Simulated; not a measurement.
# SO4, PBE: a self-consistent calculation at fixed positions

Program: an electronic-structure code (development build), plane waves with its own PAW datasets. The system is an isolated atom, molecule or cluster in a periodic box.

## Input

Lengths are in Å, energies in eV and positions fractional. Keys for the starting density, mixing and convergence are left out.

```yaml
crystal:
  lattice:
    - [11.859997, 0.0, 0.0]
    - [0.0, 11.868538, 0.0]
    - [0.0, 0.0, 11.845526]
  atoms:
    - { symbol: S, position: [0.519497279, 0.509443693, 0.517484903], spin: 0.4 }
    - { symbol: O, position: [0.416519143, 0.47056575, 0.576667452], spin: 0.4 }
    - { symbol: O, position: [0.577903061, 0.586312251, 0.588444649], spin: 0.4 }
    - { symbol: O, position: [0.491538089, 0.565397465, 0.411555351], spin: 0.4 }
    - { symbol: O, position: [0.583480857, 0.413687749, 0.497337015], spin: 0.4 }
kpoints:
  mp_grid: { grid: [1, 1, 1], shift: [0.0, 0.0, 0.0] }
magnetization:
  spin_polarized: true
scf:
  occupations: { method: fermi_dirac }
hamiltonian:
  pseudopotentials: { kind: paw }
  xc: pbe
basis:
  ecutwfc: 420
```

## Result

- Free energy: -3164.2607 eV per cell, -632.8521 eV per atom (its zero depends on the PAW datasets)
- Energy extrapolated to zero smearing: -3164.1704 eV per cell
- Valence electrons: 30
- k-points at the start of the run: 1
- Spin: collinear
- Total spin moment of the cell: about 2.0 μB

Electrons near each atom are the smooth valence density's integral over a sphere (radii in Å: S 1.32, O 0.95). The spheres may overlap, only waves up to 11 Å⁻¹ are summed, and the values aren't ionic charges. The spin moments are the program's own, from other spheres that don't overlap.

| Atom | Electrons | Spin moment, μB |
|---|---|---|
| S 1 | 11.02 | -0.02 |
| O 2 | 5.72 | 0.43 |
| O 3 | 5.85 | 0.33 |
| O 4 | 5.78 | 0.36 |
| O 5 | 5.91 | 0.30 |

Long-wave Fourier components of the smooth valence density, as its integral over the cell times exp(-iG·r), in electrons:

| h k l | d, Å | Re | Im |
|---|---|---|---|
| 0 1 0 | 11.868 | -26.8 | 1.60 |
| 1 0 0 | 11.860 | -26.7 | 3.14 |
| 0 0 1 | 11.845 | -26.6 | 3.24 |
| 1 1 0 | 8.389 | 23.6 | -4.04 |
| 1 -1 0 | 8.389 | 24.3 | -0.55 |
| 0 1 1 | 8.384 | 23.8 | -3.78 |
| 0 1 -1 | 8.384 | 23.7 | 2.07 |
| 1 0 1 | 8.381 | 23.4 | -5.43 |
| 1 0 -1 | 8.381 | 24.0 | -0.59 |
| 1 1 1 | 6.846 | -21.2 | 4.40 |
| 1 1 -1 | 6.846 | -21.0 | 2.19 |
| 1 -1 1 | 6.846 | -21.0 | 4.46 |
| 1 -1 -1 | 6.846 | -21.5 | -2.10 |
| 0 2 0 | 5.934 | 18.5 | -2.60 |

This state isn't known to be the ground state.
